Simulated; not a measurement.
# Ta4S8, PBE: a self-consistent calculation at fixed positions

Program: an electronic-structure code (development build), plane waves with its own PAW datasets. The cell is strained, with displaced atoms. It was generated, and needn't be a real material.

## Input

Lengths are in Å, energies in eV and positions fractional. Keys for the starting density, mixing and convergence are left out.

```yaml
crystal:
  lattice:
    - [5.252774, 2.938061, 0.136732]
    - [-1.706319, 2.860802, 0.01866]
    - [0.215497, 0.203069, 12.378108]
  atoms:
    - { symbol: Ta, position: [0.966565, 0.99548, 0.263935] }
    - { symbol: Ta, position: [0.489358, 0.546775, 0.248091] }
    - { symbol: Ta, position: [0.00141, 0.022242, 0.751325] }
    - { symbol: Ta, position: [0.489869, 0.492001, 0.749289] }
    - { symbol: S, position: [0.165245, 0.51826, 0.125936] }
    - { symbol: S, position: [0.642515, 0.999917, 0.109745] }
    - { symbol: S, position: [0.327936, 0.010023, 0.619729] }
    - { symbol: S, position: [0.825905, 0.497766, 0.626607] }
    - { symbol: S, position: [0.173383, 0.462612, 0.380967] }
    - { symbol: S, position: [0.665074, 0.02973, 0.376064] }
    - { symbol: S, position: [0.333305, 0.976523, 0.872846] }
    - { symbol: S, position: [0.831736, 0.500324, 0.88282] }
kpoints:
  mp_grid: { grid: [3, 5, 2], shift: [0.5, 0.5, 0.5] }
magnetization:
  spin_polarized: false
scf:
  occupations: { method: fermi_dirac }
  lower_state_search: "off"
hamiltonian:
  pseudopotentials: { kind: paw }
  xc: pbe
basis:
  ecutwfc: 420
```

## Result

- Free energy: -46956.8793 eV per cell, -3913.0733 eV per atom (its zero depends on the PAW datasets)
- Energy extrapolated to zero smearing: -46956.7383 eV per cell
- Valence electrons: 100
- k-points at the start of the run: 15
- Spin: not polarised

Electrons near each atom are the smooth valence density's integral over a sphere (radii in Å: Ta 1.40, S 1.32). The spheres may overlap, only waves up to 11 Å⁻¹ are summed, and the values aren't ionic charges.

| Atom | Electrons |
|---|---|
| Ta 1 | 11.19 |
| Ta 2 | 11.19 |
| Ta 3 | 11.16 |
| Ta 4 | 11.23 |
| S 5 | 5.32 |
| S 6 | 5.30 |
| S 7 | 5.40 |
| S 8 | 5.42 |
| S 9 | 5.40 |
| S 10 | 5.55 |
| S 11 | 5.48 |
| S 12 | 5.35 |

Long-wave Fourier components of the smooth valence density, as its integral over the cell times exp(-iG·r), in electrons:

| h k l | d, Å | Re | Im |
|---|---|---|---|
| 0 0 1 | 12.368 | -0.65 | 0.38 |
| 0 0 2 | 6.184 | -40.8 | 1.70 |
| 1 0 0 | 6.011 | -1.04 | 0.25 |
| 1 0 1 | 5.508 | 0.53 | 0.79 |
| 1 0 -1 | 5.311 | -2.81 | -0.25 |
| 1 0 2 | 4.413 | -0.65 | 2.20 |
| 1 0 -2 | 4.214 | 0.62 | -2.25 |
| 0 0 3 | 4.123 | 2.40 | -0.81 |
| 1 0 3 | 3.476 | 0.16 | 2.31 |
| 0 1 0 | 3.330 | 0.11 | 0.22 |
| 1 0 -3 | 3.329 | 3.47 | 1.71 |
| 0 1 1 | 3.225 | 2.25 | 1.43 |
| 0 1 -1 | 3.205 | -3.42 | 1.74 |
| 0 0 4 | 3.092 | 4.84 | -2.47 |

This state isn't known to be the ground state.
